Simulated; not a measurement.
# Mg2Al4Cd8, PBE: a self-consistent calculation at fixed positions

Program: an electronic-structure code (development build), plane waves with its own PAW datasets. The cell is a known structure type with other elements put in, at an estimated volume. It was generated, and needn't be a real material.

## Input

Lengths are in Å, energies in eV and positions fractional. Keys for the starting density, mixing and convergence are left out.

```yaml
crystal:
  lattice:
    - [5.936778, 0.0, 0.0]
    - [-2.968389, 5.141405, 0.0]
    - [0.0, 0.0, 9.985047]
  atoms:
    - { symbol: Mg, position: [0.0, 0.0, 0.25] }
    - { symbol: Mg, position: [0.0, 0.0, 0.75] }
    - { symbol: Al, position: [0.3333, 0.6667, 0.05] }
    - { symbol: Al, position: [0.6666, 0.3333, 0.55] }
    - { symbol: Al, position: [0.3333, 0.6667, 0.45] }
    - { symbol: Al, position: [0.6667, 0.3334, 0.95] }
    - { symbol: Cd, position: [0.3333, 0.6667, 0.25] }
    - { symbol: Cd, position: [0.6666, 0.3333, 0.75] }
    - { symbol: Cd, position: [0.6667, 0.0, 0.0] }
    - { symbol: Cd, position: [0.6667, 0.6667, 0.5] }
    - { symbol: Cd, position: [0.0, 0.6667, 0.0] }
    - { symbol: Cd, position: [0.3333, 0.0, 0.5] }
    - { symbol: Cd, position: [0.3333, 0.3333, 0.0] }
    - { symbol: Cd, position: [0.0, 0.3333, 0.5] }
kpoints:
  mp_grid: { grid: [4, 4, 2], shift: [0.0, 0.0, 0.0] }
magnetization:
  spin_polarized: false
scf:
  occupations: { method: fermi_dirac, width: 0.1278 }
  lower_state_search: "off"
hamiltonian:
  pseudopotentials: { kind: paw }
  xc: pbe
basis:
  ecutwfc: 420
```

## Result

- Free energy: -71996.8821 eV per cell, -5142.6344 eV per atom (its zero depends on the PAW datasets)
- Energy extrapolated to zero smearing: -71996.7474 eV per cell
- Valence electrons: 192
- k-points at the start of the run: 20
- Spin: not polarised

Electrons near each atom are the smooth valence density's integral over a sphere (radii in Å: Mg 1.40, Al 1.40, Cd 1.40). The spheres may overlap, only waves up to 11 Å⁻¹ are summed, and the values aren't ionic charges.

| Atom | Electrons |
|---|---|
| Mg 1 | 8.71 |
| Mg 2 | 8.71 |
| Al 3 | 4.72 |
| Al 4 | 4.72 |
| Al 5 | 4.72 |
| Al 6 | 4.72 |
| Cd 7 | 19.35 |
| Cd 8 | 19.35 |
| Cd 9 | 19.30 |
| Cd 10 | 19.30 |
| Cd 11 | 19.30 |
| Cd 12 | 19.30 |
| Cd 13 | 19.30 |
| Cd 14 | 19.30 |

Long-wave Fourier components of the smooth valence density, as its integral over the cell times exp(-iG·r), in electrons:

| h k l | d, Å | Re | Im |
|---|---|---|---|
| 0 1 0 | 5.141 | -3.81 | 0.00 |
| 1 0 0 | 5.141 | -3.82 | -0.01 |
| 1 -1 0 | 5.141 | -3.82 | -0.01 |
| 0 0 2 | 4.992 | 56.9 | 0.00 |
| 0 1 1 | 4.571 | 30.3 | 0.00 |
| 0 1 -1 | 4.571 | -30.3 | 0.00 |
| 1 0 1 | 4.571 | -30.3 | -0.01 |
| 1 0 -1 | 4.571 | 30.3 | 0.01 |
| 1 -1 1 | 4.571 | 30.3 | 0.01 |
| 1 -1 -1 | 4.571 | -30.3 | -0.01 |
| 0 1 2 | 3.582 | -1.81 | 0.00 |
| 0 1 -2 | 3.582 | -1.81 | 0.00 |
| 1 0 2 | 3.582 | -1.80 | 0.00 |
| 1 0 -2 | 3.582 | -1.80 | 0.00 |

This state isn't known to be the ground state.
